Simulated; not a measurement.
# Ta8Se16Ga2, a composed functional: a self-consistent calculation at fixed positions

Program: an electronic-structure code (development build), plane waves with its own PAW datasets. The cell is disordered. It was generated, and needn't be a real material.

## Input

Lengths are in Å, energies in eV and positions fractional. Keys for the starting density, mixing and convergence are left out.

```yaml
crystal:
  lattice:
    - [9.058805, 0.27077, -0.474809]
    - [0.156238, 7.760659, 0.837389]
    - [-0.317279, -0.125709, 7.983512]
  atoms:
    - { symbol: Ta, position: [0.313033, 0.879146, 0.325633] }
    - { symbol: Ta, position: [0.182936, 0.273612, 0.268693] }
    - { symbol: Ta, position: [0.71613, 0.860323, 0.464125] }
    - { symbol: Ta, position: [0.530357, 0.17967, 0.243179] }
    - { symbol: Ta, position: [0.873647, 0.095213, 0.191518] }
    - { symbol: Ta, position: [0.763705, 0.725223, 0.09898] }
    - { symbol: Ta, position: [0.026181, 0.675114, 0.398178] }
    - { symbol: Ta, position: [0.460288, 0.797014, 0.706515] }
    - { symbol: Se, position: [0.667606, 0.170162, 0.837515] }
    - { symbol: Se, position: [0.108755, 0.39362, 0.651114] }
    - { symbol: Se, position: [0.086688, 0.882366, 0.042683] }
    - { symbol: Se, position: [0.188921, 0.081475, 0.599694] }
    - { symbol: Se, position: [0.359187, 0.704054, 0.031757] }
    - { symbol: Se, position: [0.561675, 0.46998, 0.001913] }
    - { symbol: Se, position: [0.853923, 0.226474, 0.553714] }
    - { symbol: Se, position: [0.383976, 0.390223, 0.591954] }
    - { symbol: Se, position: [0.850194, 0.916836, 0.798494] }
    - { symbol: Se, position: [0.292036, 0.417273, 0.912239] }
    - { symbol: Se, position: [0.157219, 0.732723, 0.766913] }
    - { symbol: Se, position: [0.900437, 0.609385, 0.716229] }
    - { symbol: Se, position: [0.537967, 0.602974, 0.311623] }
    - { symbol: Se, position: [0.831787, 0.40098, 0.959738] }
    - { symbol: Se, position: [0.642595, 0.48372, 0.698414] }
    - { symbol: Se, position: [0.06763, 0.559001, 0.027889] }
    - { symbol: Ga, position: [0.012996, 0.170909, 0.866258] }
    - { symbol: Ga, position: [0.387977, 0.115575, 0.850005] }
kpoints:
  mp_grid: { grid: [2, 3, 3], shift: [0.5, 0.5, 0.0] }
magnetization:
  spin_polarized: false
scf:
  occupations: { method: fermi_dirac, width: 0.0163 }
  lower_state_search: "off"
hamiltonian:
  pseudopotentials: { kind: paw }
  xc: { exchange: r2scan, correlation: pbesol }
total_charge: 2
basis:
  ecutwfc: 500
```

## Result

- Free energy: -174981.3846 eV per cell, -6730.0533 eV per atom (its zero depends on the PAW datasets)
- Energy extrapolated to zero smearing: -174981.3718 eV per cell
- Valence electrons: 384
- k-points at the start of the run: 9
- Spin: not polarised

Electrons near each atom are the smooth valence density's integral over a sphere (radii in Å: Ta 1.40, Se 1.40, Ga 1.40). The spheres may overlap, only waves up to 11 Å⁻¹ are summed, and the values aren't ionic charges.

| Atom | Electrons |
|---|---|
| Ta 1 | 10.68 |
| Ta 2 | 10.64 |
| Ta 3 | 10.66 |
| Ta 4 | 10.59 |
| Ta 5 | 10.69 |
| Ta 6 | 10.70 |
| Ta 7 | 10.67 |
| Ta 8 | 10.68 |
| Se 9 | 15.07 |
| Se 10 | 15.20 |
| Se 11 | 15.12 |
| Se 12 | 14.99 |
| Se 13 | 15.18 |
| Se 14 | 15.23 |
| Se 15 | 14.87 |
| Se 16 | 14.99 |
| Se 17 | 15.12 |
| Se 18 | 15.21 |
| Se 19 | 15.16 |
| Se 20 | 15.27 |
| Se 21 | 14.95 |
| Se 22 | 15.35 |
| Se 23 | 15.13 |
| Se 24 | 15.21 |
| Ga 25 | 12.04 |
| Ga 26 | 11.90 |

Long-wave Fourier components of the smooth valence density, as its integral over the cell times exp(-iG·r), in electrons:

| h k l | d, Å | Re | Im |
|---|---|---|---|
| 1 0 0 | 9.024 | 18.4 | -7.65 |
| 0 0 1 | 7.920 | 37.6 | 62.4 |
| 0 1 0 | 7.764 | -34.9 | -1.38 |
| 1 0 -1 | 6.261 | 7.13 | -17.8 |
| 1 1 0 | 6.046 | 23.2 | 5.48 |
| 0 1 1 | 5.829 | 4.92 | -5.72 |
| 1 -1 0 | 5.737 | 10.9 | -2.20 |
| 1 0 1 | 5.686 | 2.60 | 19.9 |
| 0 1 -1 | 5.298 | -37.8 | 24.0 |
| 1 -1 -1 | 4.968 | -23.5 | -3.97 |
| 1 1 1 | 4.827 | 18.6 | 11.1 |
| 1 1 -1 | 4.784 | 36.8 | 19.3 |
| 2 0 0 | 4.512 | -0.98 | 0.43 |
| 1 -1 1 | 4.380 | -6.99 | -19.3 |

This state isn't known to be the ground state.
